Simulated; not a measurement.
# Ba2WO6Re, PBE: a self-consistent calculation at fixed positions

Program: an electronic-structure code (development build), plane waves with its own PAW datasets. The cell is a crystal's, with a point defect. It was generated, and needn't be a real material.

## Input

Lengths are in Å, energies in eV and positions fractional. Keys for the starting density, mixing and convergence are left out.

```yaml
crystal:
  lattice:
    - [0.058306, 4.109494, 4.150138]
    - [4.084253, 0.057403, 4.151041]
    - [4.127863, 4.154008, 0.013793]
  atoms:
    - { symbol: Ba, position: [0.242838, 0.250585, 0.245628] }
    - { symbol: Ba, position: [0.757427, 0.744511, 0.761277] }
    - { symbol: W, position: [0.013885, 0.995292, 0.00593] }
    - { symbol: O, position: [0.752984, 0.222592, 0.23618] }
    - { symbol: O, position: [0.226586, 0.769659, 0.228597] }
    - { symbol: O, position: [0.216895, 0.777795, 0.764977] }
    - { symbol: O, position: [0.739498, 0.214066, 0.805741] }
    - { symbol: O, position: [0.234529, 0.234756, 0.774552] }
    - { symbol: O, position: [0.765308, 0.777663, 0.226235] }
    - { symbol: Re, position: [0.515606, 0.485878, 0.494323] }
kpoints:
  mp_grid: { grid: [4, 4, 4], shift: [0.0, 0.5, 0.5] }
magnetization:
  spin_polarized: false
scf:
  occupations: { method: fermi_dirac, width: 0.105 }
  lower_state_search: "off"
hamiltonian:
  pseudopotentials: { kind: paw }
  xc: pbe
basis:
  ecutwfc: 420
```

## Result

- Free energy: -36561.9758 eV per cell, -3656.1976 eV per atom (its zero depends on the PAW datasets)
- Energy extrapolated to zero smearing: -36561.9015 eV per cell
- Valence electrons: 85
- k-points at the start of the run: 32
- Spin: not polarised

Electrons near each atom are the smooth valence density's integral over a sphere (radii in Å: Ba 1.40, W 1.40, O 0.95, Re 1.40). The spheres may overlap, only waves up to 11 Å⁻¹ are summed, and the values aren't ionic charges.

| Atom | Electrons |
|---|---|
| Ba 1 | 7.40 |
| Ba 2 | 7.40 |
| W 3 | 14.00 |
| O 4 | 5.78 |
| O 5 | 5.82 |
| O 6 | 5.75 |
| O 7 | 5.72 |
| O 8 | 5.74 |
| O 9 | 5.73 |
| Re 10 | 13.43 |

Long-wave Fourier components of the smooth valence density, as its integral over the cell times exp(-iG·r), in electrons:

| h k l | d, Å | Re | Im |
|---|---|---|---|
| 1 1 1 | 4.793 | 1.48 | -1.00 |
| 0 0 1 | 4.772 | 4.65 | -1.07 |
| 0 1 0 | 4.704 | 3.83 | -0.69 |
| 1 0 0 | 4.702 | 2.11 | 0.47 |
| 1 1 0 | 4.144 | 19.6 | 2.18 |
| 1 0 1 | 4.102 | 19.9 | -0.65 |
| 0 1 1 | 4.076 | 19.8 | 0.35 |
| 1 1 2 | 2.928 | 13.4 | -1.25 |
| 2 1 1 | 2.920 | 12.6 | -1.30 |
| 1 2 1 | 2.911 | 13.1 | 1.36 |
| 0 1 -1 | 2.911 | 13.7 | 0.18 |
| 1 0 -1 | 2.901 | 12.4 | -0.32 |
| 1 -1 0 | 2.856 | 12.4 | -3.29 |
| 2 2 1 | 2.503 | -1.47 | -0.56 |

This state isn't known to be the ground state.
